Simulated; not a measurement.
# Ti2O2, PBE: a self-consistent calculation at fixed positions

Program: an electronic-structure code (development build), plane waves with its own PAW datasets. The cell is a known structure type with other elements put in, at an estimated volume. It was generated, and needn't be a real material.

## Input

Lengths are in Å, energies in eV and positions fractional. Keys for the starting density, mixing and convergence are left out.

```yaml
crystal:
  lattice:
    - [4.50184715, 2.25092357, 2.25092357]
    - [2.25092357, 4.50184715, 2.25092357]
    - [2.25092357, 2.25092357, 4.50184715]
  atoms:
    - { symbol: Ti, position: [0.0, 0.0, 0.0], spin: 2.0 }
    - { symbol: Ti, position: [0.5, 0.5, 0.5], spin: -2.0 }
    - { symbol: O, position: [0.25, 0.25, 0.25] }
    - { symbol: O, position: [0.75, 0.75, 0.75] }
kpoints:
  mp_grid: { grid: [7, 7, 7], shift: [0.0, 0.0, 0.0] }
magnetization:
  spin_polarized: true
scf:
  occupations: { method: fermi_dirac }
hamiltonian:
  pseudopotentials: { kind: paw }
  xc: pbe
basis:
  ecutwfc: 420
```

## Result

- Free energy: -6137.8916 eV per cell, -1534.4729 eV per atom (its zero depends on the PAW datasets)
- Energy extrapolated to zero smearing: -6137.8463 eV per cell
- Valence electrons: 36
- k-points at the start of the run: 44
- Spin: collinear
- Total spin moment of the cell: about 0.0 μB

Electrons near each atom are the smooth valence density's integral over a sphere (radii in Å: Ti 1.40, O 0.95). The spheres may overlap, only waves up to 11 Å⁻¹ are summed, and the values aren't ionic charges. The spin moments are the program's own, from other spheres that don't overlap.

| Atom | Electrons | Spin moment, μB |
|---|---|---|
| Ti 1 | 10.96 | 0.41 |
| Ti 2 | 10.96 | -0.41 |
| O 3 | 5.67 | 0.00 |
| O 4 | 5.67 | 0.00 |

Long-wave Fourier components of the smooth valence density, as its integral over the cell times exp(-iG·r), in electrons:

| h k l | d, Å | Re | Im |
|---|---|---|---|
| 0 1 1 | 2.599 | 4.96 | 0.00 |
| 1 1 0 | 2.599 | 4.96 | 0.00 |
| 1 0 1 | 2.599 | 4.96 | 0.00 |
| 2 2 2 | 2.599 | 4.96 | 0.00 |
| 1 2 1 | 2.251 | 18.1 | 0.00 |
| 2 1 1 | 2.251 | 18.1 | 0.00 |
| 1 1 2 | 2.251 | 18.1 | 0.00 |
| 0 1 -1 | 1.592 | 10.9 | 0.00 |
| 1 0 -1 | 1.592 | 10.9 | 0.00 |
| 1 -1 0 | 1.592 | 10.9 | 0.00 |
| 2 3 3 | 1.592 | 10.9 | 0.00 |
| 3 3 2 | 1.592 | 10.9 | 0.00 |
| 3 2 3 | 1.592 | 10.9 | 0.00 |
| 0 0 2 | 1.357 | 1.97 | 0.00 |

This state isn't known to be the ground state.
